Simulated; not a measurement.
# EuH2, a composed functional: a self-consistent calculation at fixed positions

Program: an electronic-structure code (development build), plane waves with its own PAW datasets. The cell is a known structure type with other elements put in, at an estimated volume. It was generated, and needn't be a real material.

## Input

Lengths are in Å, energies in eV and positions fractional. Keys for the starting density, mixing and convergence are left out.

```yaml
crystal:
  lattice:
    - [0.0, 2.690339, 2.690339]
    - [2.690339, 0.0, 2.690339]
    - [2.690339, 2.690339, 0.0]
  atoms:
    - { symbol: Eu, position: [0.0, 0.0, 0.0] }
    - { symbol: H, position: [0.25, 0.25, 0.25] }
    - { symbol: H, position: [0.75, 0.75, 0.75] }
kpoints:
  mp_grid: { grid: [6, 6, 6], shift: [0.0, 0.0, 0.0] }
magnetization:
  spin_polarized: false
scf:
  occupations: { method: fermi_dirac, width: 0.0572 }
  lower_state_search: "off"
hamiltonian:
  pseudopotentials: { kind: paw }
  xc: { exchange: { rpw86: 0.35, rpbe: 0.65 }, correlation: vwn5 }
basis:
  ecutwfc: 420
```

## Result

- Free energy: -8897.3797 eV per cell, -2965.7932 eV per atom (its zero depends on the PAW datasets)
- Energy extrapolated to zero smearing: -8897.3360 eV per cell
- Valence electrons: 19
- k-points at the start of the run: 16
- Spin: not polarised

Electrons near each atom are the smooth valence density's integral over a sphere (radii in Å: Eu 1.40, H 0.66). The spheres may overlap, only waves up to 11 Å⁻¹ are summed, and the values aren't ionic charges.

| Atom | Electrons |
|---|---|
| Eu 1 | 14.77 |
| H 2 | 0.73 |
| H 3 | 0.73 |

Long-wave Fourier components of the smooth valence density, as the integral over the cell of the density times exp(-iG·r), in electrons:

| h k l | d, Å | Re | Im |
|---|---|---|---|
| 0 1 0 | 3.107 | 9.99 | 0.00 |
| 1 0 0 | 3.107 | 9.99 | 0.00 |
| 1 1 1 | 3.107 | 9.99 | 0.00 |
| 0 0 1 | 3.107 | 9.99 | 0.00 |
| 0 1 1 | 2.690 | 7.17 | 0.00 |
| 1 0 1 | 2.690 | 7.17 | 0.00 |
| 1 1 0 | 2.690 | 7.17 | 0.00 |
| 1 2 1 | 1.902 | 6.46 | 0.00 |
| 2 1 1 | 1.902 | 6.46 | 0.00 |
| 0 1 -1 | 1.902 | 6.46 | 0.00 |
| 1 0 -1 | 1.902 | 6.46 | 0.00 |
| 1 1 2 | 1.902 | 6.46 | 0.00 |
| 1 -1 0 | 1.902 | 6.46 | 0.00 |
| 0 1 2 | 1.622 | 3.92 | 0.00 |

A later search on this cell and these settings reached a state 19 meV per atom lower, so the state above isn't the ground state. Spin polarisation was switched off, and a magnetic state may lie much lower.
